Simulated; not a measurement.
# Fe10Au2C4, a composed functional: a self-consistent calculation at fixed positions

Program: an electronic-structure code (development build), plane waves with its own PAW datasets. The cell is a known structure type with other elements put in, at an estimated volume. It was generated, and needn't be a real material.

## Input

Lengths are in Å, energies in eV and positions fractional. Keys for the starting density, mixing and convergence are left out.

```yaml
crystal:
  lattice:
    - [4.065756, 0.0, 0.0]
    - [-2.032878, 3.521049, 0.0]
    - [0.0, 0.0, 13.501536]
  atoms:
    - { symbol: Fe, position: [0.3333, 0.6667, 0.549], spin: 4.0 }
    - { symbol: Fe, position: [0.6666, 0.3333, 0.049], spin: 4.0 }
    - { symbol: Fe, position: [0.3333, 0.6667, 0.951], spin: 4.0 }
    - { symbol: Fe, position: [0.6667, 0.3334, 0.451], spin: 4.0 }
    - { symbol: Fe, position: [0.0, 0.0, 0.1464], spin: 4.0 }
    - { symbol: Fe, position: [0.0, 0.0, 0.6464], spin: 4.0 }
    - { symbol: Fe, position: [0.0, 0.0, 0.3536], spin: 4.0 }
    - { symbol: Fe, position: [0.0, 0.0, 0.8536], spin: 4.0 }
    - { symbol: Fe, position: [0.3333, 0.6667, 0.75], spin: 4.0 }
    - { symbol: Fe, position: [0.6666, 0.3333, 0.25], spin: 4.0 }
    - { symbol: Au, position: [0.3333, 0.6667, 0.25] }
    - { symbol: Au, position: [0.6666, 0.3333, 0.75] }
    - { symbol: C, position: [0.3333, 0.6667, 0.3765] }
    - { symbol: C, position: [0.6666, 0.3333, 0.8765] }
    - { symbol: C, position: [0.3333, 0.6667, 0.1235] }
    - { symbol: C, position: [0.6667, 0.3334, 0.6235] }
kpoints:
  mp_grid: { grid: [5, 5, 2], shift: [0.0, 0.0, 0.0] }
magnetization:
  spin_polarized: true
scf:
  occupations: { method: fermi_dirac, width: 0.0967 }
hamiltonian:
  pseudopotentials: { kind: paw }
  xc: { exchange: b88, correlation: pbe }
basis:
  ecutwfc: 420
```

## Result

- Free energy: -72241.0581 eV per cell, -4515.0661 eV per atom (its zero depends on the PAW datasets)
- Energy extrapolated to zero smearing: -72240.8012 eV per cell
- Valence electrons: 214
- k-points at the start of the run: 26
- Spin: collinear

Electrons near each atom are the smooth valence density's integral over a sphere (radii in Å: Fe 1.40, Au 1.40, C 1.06). The spheres may overlap, only waves up to 11 Å⁻¹ are summed, and the values aren't ionic charges. The spin moments are the program's own, from other spheres that don't overlap.

| Atom | Electrons | Spin moment, μB |
|---|---|---|
| Fe 1 | 15.34 | 2.75 |
| Fe 2 | 15.34 | 2.75 |
| Fe 3 | 15.34 | 2.75 |
| Fe 4 | 15.34 | 2.75 |
| Fe 5 | 15.57 | 2.52 |
| Fe 6 | 15.57 | 2.52 |
| Fe 7 | 15.57 | 2.52 |
| Fe 8 | 15.57 | 2.52 |
| Fe 9 | 16.14 | 2.47 |
| Fe 10 | 16.14 | 2.47 |
| Au 11 | 19.54 | 0.07 |
| Au 12 | 19.54 | 0.07 |
| C 13 | 4.08 | -0.02 |
| C 14 | 4.08 | -0.02 |
| C 15 | 4.08 | -0.02 |
| C 16 | 4.08 | -0.02 |

Long-wave Fourier components of the smooth valence density, as its integral over the cell times exp(-iG·r), in electrons:

| h k l | d, Å | Re | Im |
|---|---|---|---|
| 0 0 2 | 6.751 | -30.9 | 0.00 |
| 0 1 0 | 3.521 | -6.05 | 0.00 |
| 1 0 0 | 3.521 | -6.06 | -0.01 |
| 1 -1 0 | 3.521 | -6.07 | -0.02 |
| 0 1 1 | 3.407 | -5.46 | 0.00 |
| 0 1 -1 | 3.407 | 5.47 | -0.01 |
| 1 0 1 | 3.407 | 5.46 | 0.00 |
| 1 0 -1 | 3.407 | -5.47 | -0.01 |
| 1 -1 1 | 3.407 | -5.47 | 0.00 |
| 1 -1 -1 | 3.407 | 5.47 | 0.00 |
| 0 0 4 | 3.375 | 14.0 | 0.00 |
| 0 1 2 | 3.122 | -7.85 | 0.00 |
| 0 1 -2 | 3.122 | -7.85 | 0.01 |
| 1 0 2 | 3.122 | -7.84 | 0.01 |

This state isn't known to be the ground state.
